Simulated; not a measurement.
# Ge4Co2La2, PBE: a self-consistent calculation at fixed positions

Program: an electronic-structure code (development build), plane waves with its own PAW datasets. The cell is a known structure type with other elements put in, at an estimated volume. It was generated, and needn't be a real material.

## Input

Lengths are in Å, energies in eV and positions fractional. Keys for the starting density, mixing and convergence are left out.

```yaml
crystal:
  lattice:
    - [4.21656, 0.0, 0.0]
    - [2.10828, -8.395746, 0.0]
    - [0.0, 0.0, -4.137717]
  atoms:
    - { symbol: Ge, position: [0.4508, 0.0984, 0.75] }
    - { symbol: Ge, position: [0.5492, 0.9016, 0.25] }
    - { symbol: Ge, position: [0.7482, 0.5036, 0.75] }
    - { symbol: Ge, position: [0.2518, 0.4964, 0.25] }
    - { symbol: Co, position: [0.3167, 0.3666, 0.75] }
    - { symbol: Co, position: [0.6833, 0.6334, 0.25] }
    - { symbol: La, position: [0.105, 0.79, 0.75] }
    - { symbol: La, position: [0.895, 0.21, 0.25] }
kpoints:
  mp_grid: { grid: [5, 2, 4], shift: [0.5, 0.5, 0.0] }
magnetization:
  spin_polarized: false
scf:
  occupations: { method: fermi_dirac }
  lower_state_search: "off"
hamiltonian:
  pseudopotentials: { kind: paw }
  xc: pbe
basis:
  ecutwfc: 420
```

## Result

- Free energy: -39937.6011 eV per cell, -4992.2001 eV per atom (its zero depends on the PAW datasets)
- Energy extrapolated to zero smearing: -39937.5275 eV per cell
- Valence electrons: 112
- k-points at the start of the run: 15
- Spin: not polarised

Electrons near each atom are the smooth valence density's integral over a sphere (radii in Å: Ge 1.40, Co 1.39, La 1.40). The spheres may overlap, only waves up to 11 Å⁻¹ are summed, and the values aren't ionic charges.

| Atom | Electrons |
|---|---|
| Ge 1 | 13.22 |
| Ge 2 | 13.22 |
| Ge 3 | 13.32 |
| Ge 4 | 13.32 |
| Co 5 | 17.17 |
| Co 6 | 17.17 |
| La 7 | 8.34 |
| La 8 | 8.34 |

Long-wave Fourier components of the smooth valence density, as its integral over the cell times exp(-iG·r), in electrons:

| h k l | d, Å | Re | Im |
|---|---|---|---|
| 0 1 0 | 8.396 | -22.0 | 0.00 |
| 0 2 0 | 4.198 | 15.9 | 0.00 |
| 1 0 0 | 4.090 | -23.6 | 0.00 |
| 1 1 0 | 4.090 | -23.7 | 0.00 |
| 0 1 1 | 3.712 | 22.2 | 0.00 |
| 0 1 -1 | 3.712 | -22.2 | 0.00 |
| 1 2 0 | 3.368 | 10.0 | 0.00 |
| 1 -1 0 | 3.368 | 10.0 | 0.00 |
| 0 2 1 | 2.947 | -9.60 | 0.00 |
| 0 2 -1 | 2.947 | 9.60 | 0.00 |
| 1 0 1 | 2.909 | 14.1 | 0.00 |
| 1 0 -1 | 2.909 | -14.1 | 0.00 |
| 1 1 1 | 2.909 | -14.1 | 0.00 |
| 1 1 -1 | 2.909 | 14.1 | 0.00 |

This state isn't known to be the ground state.
